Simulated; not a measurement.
# Ho3As, HSE06: a self-consistent calculation at fixed positions

Program: an electronic-structure code (development build), plane waves with its own PAW datasets. The cell is a known structure type with other elements put in, at an estimated volume. It was generated, and needn't be a real material.

## Input

Lengths are in Å, energies in eV and positions fractional. Keys for the starting density, mixing and convergence are left out.

```yaml
crystal:
  lattice:
    - [3.555897, 0.0, 0.0]
    - [-1.777949, 3.079499, 0.0]
    - [0.0, 0.0, 8.708111]
  atoms:
    - { symbol: Ho, position: [0.0, 0.0, 0.0] }
    - { symbol: Ho, position: [0.33333, 0.66667, 0.33333] }
    - { symbol: Ho, position: [0.66667, 0.33333, 0.66667] }
    - { symbol: As, position: [0.0, 0.0, 0.5] }
kpoints:
  mp_grid: { grid: [4, 4, 1], shift: [0, 0, 0] }
magnetization:
  spin_polarized: false
scf:
  occupations: { method: fermi_dirac }
hamiltonian:
  pseudopotentials: { kind: paw }
  xc: hse06
basis:
  ecutwfc: 420
```

## Result

The hybrid ran on the mesh above. Its free energy and density were then corrected to a 6×6×2 mesh, by adding the change that a PBE run showed between the two meshes.

- Free energy: -38801.9496 eV per cell, -9700.4874 eV per atom (its zero depends on the PAW datasets)
- Valence electrons: 78
- Spin: not polarised

Electrons near each atom are the smooth valence density's integral over a sphere (radii in Å: Ho 1.40, As 1.40). The spheres may overlap, only waves up to 11 Å⁻¹ are summed, and the values aren't ionic charges.

| Atom | Electrons |
|---|---|
| Ho 1 | 18.84 |
| Ho 2 | 19.20 |
| Ho 3 | 19.20 |
| As 4 | 15.03 |

Long-wave Fourier components of the smooth valence density, as its integral over the cell times exp(-iG·r), in electrons:

| h k l | d, Å | Re | Im |
|---|---|---|---|
| 0 0 1 | 8.708 | -14.3 | 0.00 |
| 0 0 2 | 4.354 | 12.3 | 0.00 |
| 0 1 0 | 3.079 | 10.3 | 0.00 |
| 1 0 0 | 3.079 | 10.3 | 0.00 |
| 1 -1 0 | 3.079 | 10.3 | 0.00 |
| 0 1 1 | 2.903 | 29.5 | 0.00 |
| 0 1 -1 | 2.903 | -9.89 | 0.00 |
| 1 0 1 | 2.903 | -9.89 | 0.00 |
| 1 0 -1 | 2.903 | 29.4 | 0.00 |
| 1 -1 1 | 2.903 | 29.5 | 0.00 |
| 1 -1 -1 | 2.903 | -9.86 | 0.00 |
| 0 0 3 | 2.903 | 29.4 | 0.00 |
| 0 1 2 | 2.514 | 8.82 | 0.00 |
| 0 1 -2 | 2.514 | 44.2 | 0.00 |

A later search on this cell and these settings reached a lower state, so the state above isn't the ground state.
